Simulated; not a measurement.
# Pb2Ni3S2, r2SCAN: a self-consistent calculation at fixed positions

Program: an electronic-structure code (development build), plane waves with its own PAW datasets. The cell is a slab in vacuum. It was generated, and needn't be a real material.

## Input

Lengths are in Å, energies in eV and positions fractional. Keys for the starting density, mixing and convergence are left out.

```yaml
crystal:
  lattice:
    - [5.504214, 0.0, 0.0]
    - [-0.091758, 5.584195, 0.0]
    - [0.0, 0.0, 15.484878]
  atoms:
    - { symbol: Pb, position: [0.895404, 0.898691, 0.053959] }
    - { symbol: Pb, position: [0.398604, 0.39836, 0.03918] }
    - { symbol: Ni, position: [0.66041, 0.118399, 0.175065] }
    - { symbol: Ni, position: [0.155424, 0.11485, 0.175119] }
    - { symbol: Ni, position: [0.911036, 0.400289, 0.046628] }
    - { symbol: S, position: [0.900188, 0.422031, 0.193727] }
    - { symbol: S, position: [0.41324, 0.783277, 0.152998] }
kpoints:
  mp_grid: { grid: [3, 3, 1], shift: [0.5, 0.0, 0.0] }
magnetization:
  spin_polarized: false
scf:
  occupations: { method: methfessel_paxton, width: 0.024 }
  lower_state_search: "off"
hamiltonian:
  pseudopotentials: { kind: paw }
  xc: r2scan
basis:
  ecutwfc: 500
```

## Result

- Free energy: -43187.9681 eV per cell, -6169.7097 eV per atom (its zero depends on the PAW datasets)
- Energy extrapolated to zero smearing: -43187.9681 eV per cell
- Valence electrons: 94
- k-points at the start of the run: 5
- Spin: not polarised

Electrons near each atom are the smooth valence density's integral over a sphere (radii in Å: Pb 1.40, Ni 1.38, S 1.32). The spheres may overlap, only waves up to 11 Å⁻¹ are summed, and the values aren't ionic charges.

| Atom | Electrons |
|---|---|
| Pb 1 | 12.01 |
| Pb 2 | 11.95 |
| Ni 3 | 17.67 |
| Ni 4 | 17.51 |
| Ni 5 | 17.48 |
| S 6 | 5.37 |
| S 7 | 5.25 |

Long-wave Fourier components of the smooth valence density, as its integral over the cell times exp(-iG·r), in electrons:

| h k l | d, Å | Re | Im |
|---|---|---|---|
| 0 0 1 | 15.485 | 64.4 | -55.0 |
| 0 0 2 | 7.742 | 8.91 | -59.4 |
| 0 1 0 | 5.584 | 7.81 | -29.1 |
| 1 0 0 | 5.503 | 14.0 | 9.51 |
| 0 1 1 | 5.253 | -22.6 | -32.8 |
| 0 1 -1 | 5.253 | 17.1 | -1.93 |
| 1 0 1 | 5.186 | 16.0 | 2.61 |
| 1 0 -1 | 5.186 | 8.15 | 13.3 |
| 0 0 3 | 5.162 | -16.2 | -23.1 |
| 0 1 2 | 4.529 | -41.3 | -7.56 |
| 0 1 -2 | 4.529 | -3.96 | 15.7 |
| 1 0 2 | 4.486 | 14.1 | -2.53 |
| 1 0 -2 | 4.486 | 3.21 | 12.9 |
| 1 -1 0 | 3.952 | -2.47 | 3.60 |

This state isn't known to be the ground state.
